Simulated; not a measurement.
# Ta4O10, revPBE: a self-consistent calculation at fixed positions

Program: an electronic-structure code (development build), plane waves with its own PAW datasets. The cell is strained, with displaced atoms. It was generated, and needn't be a real material.

## Input

Lengths are in Å, energies in eV and positions fractional. Keys for the starting density, mixing and convergence are left out.

```yaml
crystal:
  lattice:
    - [6.60044933, 2.34159753, -0.04558027]
    - [6.64366697, -2.45543863, 0.00714791]
    - [1.42692886, 0.04607096, -5.38777837]
  atoms:
    - { symbol: Ta, position: [0.39381609, 0.89384333, 0.74767133] }
    - { symbol: Ta, position: [0.11869777, 0.6087288, 0.74280567] }
    - { symbol: Ta, position: [0.60589115, 0.11253463, 0.25670565] }
    - { symbol: Ta, position: [0.88381919, 0.39398069, 0.21328791] }
    - { symbol: O, position: [0.07341334, 0.91698993, 0.74863279] }
    - { symbol: O, position: [0.92392828, 0.08125759, 0.24151281] }
    - { symbol: O, position: [0.46120482, 0.3263914, 0.00275372] }
    - { symbol: O, position: [0.66467373, 0.55734757, 0.49922546] }
    - { symbol: O, position: [0.57170821, 0.66108843, 0.02011668] }
    - { symbol: O, position: [0.35077092, 0.42685359, 0.52202329] }
    - { symbol: O, position: [0.69267115, 0.9025293, 0.65136902] }
    - { symbol: O, position: [0.13558164, 0.2724071, 0.84639838] }
    - { symbol: O, position: [0.2968829, 0.10838307, 0.35984333] }
    - { symbol: O, position: [0.84921186, 0.7424928, 0.13304869] }
kpoints:
  mp_grid: { grid: [4, 4, 4], shift: [0.5, 0.5, 0.5] }
magnetization:
  spin_polarized: false
scf:
  occupations: { method: fermi_dirac, width: 0.0573 }
  lower_state_search: "off"
hamiltonian:
  pseudopotentials: { kind: paw }
  xc: revpbe
basis:
  ecutwfc: 420
```

## Result

- Free energy: -45461.4661 eV per cell, -3247.2476 eV per atom (its zero depends on the PAW datasets)
- Energy extrapolated to zero smearing: -45461.4661 eV per cell
- Valence electrons: 112
- k-points at the start of the run: 32
- Spin: not polarised

Electrons near each atom are the smooth valence density's integral over a sphere (radii in Å: Ta 1.40, O 0.95). The spheres may overlap, only waves up to 11 Å⁻¹ are summed, and the values aren't ionic charges.

| Atom | Electrons |
|---|---|
| Ta 1 | 11.87 |
| Ta 2 | 12.76 |
| Ta 3 | 12.45 |
| Ta 4 | 12.09 |
| O 5 | 5.70 |
| O 6 | 5.72 |
| O 7 | 5.99 |
| O 8 | 5.83 |
| O 9 | 5.97 |
| O 10 | 6.23 |
| O 11 | 5.78 |
| O 12 | 5.84 |
| O 13 | 5.74 |
| O 14 | 5.79 |

Long-wave Fourier components of the smooth valence density, as its integral over the cell times exp(-iG·r), in electrons:

| h k l | d, Å | Re | Im |
|---|---|---|---|
| 1 1 0 | 6.395 | -11.6 | 0.17 |
| 0 0 1 | 5.383 | 1.61 | 0.82 |
| 1 1 1 | 4.772 | -2.22 | -2.76 |
| 0 1 0 | 4.524 | 1.76 | -1.00 |
| 1 0 0 | 4.457 | -3.86 | 1.62 |
| 1 1 -1 | 3.676 | 1.83 | -1.29 |
| 1 0 1 | 3.636 | 27.2 | 3.67 |
| 0 1 1 | 3.591 | -22.6 | -0.46 |
| 0 1 -1 | 3.348 | 16.7 | 0.06 |
| 1 0 -1 | 3.260 | -18.4 | 2.16 |
| 1 2 0 | 3.223 | 2.95 | 0.59 |
| 2 2 0 | 3.198 | -26.3 | 2.22 |
| 2 1 0 | 3.151 | 7.15 | -0.97 |
| 2 2 1 | 3.128 | -2.91 | 1.32 |

This state isn't known to be the ground state.
